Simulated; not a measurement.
# HgCl2, a composed functional: a self-consistent calculation at fixed positions

Program: an electronic-structure code (development build), plane waves with its own PAW datasets. The cell is a known structure type with other elements put in, at an estimated volume, with no exact symmetry. It was generated, and needn't be a real material.

## Input

Lengths are in Å, energies in eV and positions fractional. Keys for the starting density, mixing and convergence are left out.

```yaml
crystal:
  lattice:
    - [3.89564961, -0.09998482, 0.07139646]
    - [-2.03441374, 3.49215161, -0.08968535]
    - [0.17143799, -2.39405546, 6.44910271]
  atoms:
    - { symbol: Hg, position: [0.931352, 0.962026, 0.009412] }
    - { symbol: Cl, position: [0.199515, 0.435891, 0.690405] }
    - { symbol: Cl, position: [0.660761, 0.473588, 0.274339] }
kpoints:
  mp_grid: { grid: [6, 6, 3], shift: [0.5, 0.5, 0.0] }
magnetization:
  spin_polarized: false
scf:
  occupations: { method: fermi_dirac }
  lower_state_search: "off"
hamiltonian:
  pseudopotentials: { kind: paw }
  xc:
    exchange: { pbe: { weight: 1.0, kappa: 1.111, mu: 0.2433 } }
    correlation: pbesol
basis:
  ecutwfc: 420
```

## Result

- Free energy: -16058.4458 eV per cell, -5352.8153 eV per atom (its zero depends on the PAW datasets)
- Energy extrapolated to zero smearing: -16058.4455 eV per cell
- Valence electrons: 34
- k-points at the start of the run: 54
- Spin: not polarised

Electrons near each atom are the smooth valence density's integral over a sphere (radii in Å: Hg 1.40, Cl 1.28). The spheres may overlap, only waves up to 11 Å⁻¹ are summed, and the values aren't ionic charges.

| Atom | Electrons |
|---|---|
| Hg 1 | 18.26 |
| Cl 2 | 6.05 |
| Cl 3 | 6.08 |

Long-wave Fourier components of the smooth valence density, as the integral over the cell of the density times exp(-iG·r), in electrons:

| h k l | d, Å | Re | Im |
|---|---|---|---|
| 0 0 1 | 6.408 | 14.5 | -1.33 |
| 0 1 -1 | 3.402 | 14.2 | 4.21 |
| 1 -1 0 | 3.379 | 15.2 | 2.90 |
| 1 -1 1 | 3.305 | 5.68 | -0.29 |
| 1 0 0 | 3.276 | 11.2 | 5.15 |
| 0 1 0 | 3.207 | 5.51 | 0.98 |
| 0 0 2 | 3.204 | 6.52 | -3.05 |
| 1 0 -1 | 3.119 | 4.90 | 3.87 |
| 0 1 -2 | 2.836 | 17.0 | 4.54 |
| 1 -1 -1 | 2.749 | 16.5 | 3.13 |
| 1 0 1 | 2.749 | 15.9 | 7.37 |
| 1 -1 2 | 2.633 | 12.5 | 1.37 |
| 0 1 1 | 2.526 | 12.2 | 2.60 |
| 1 0 -2 | 2.492 | 11.8 | 6.11 |

This state isn't known to be the ground state.
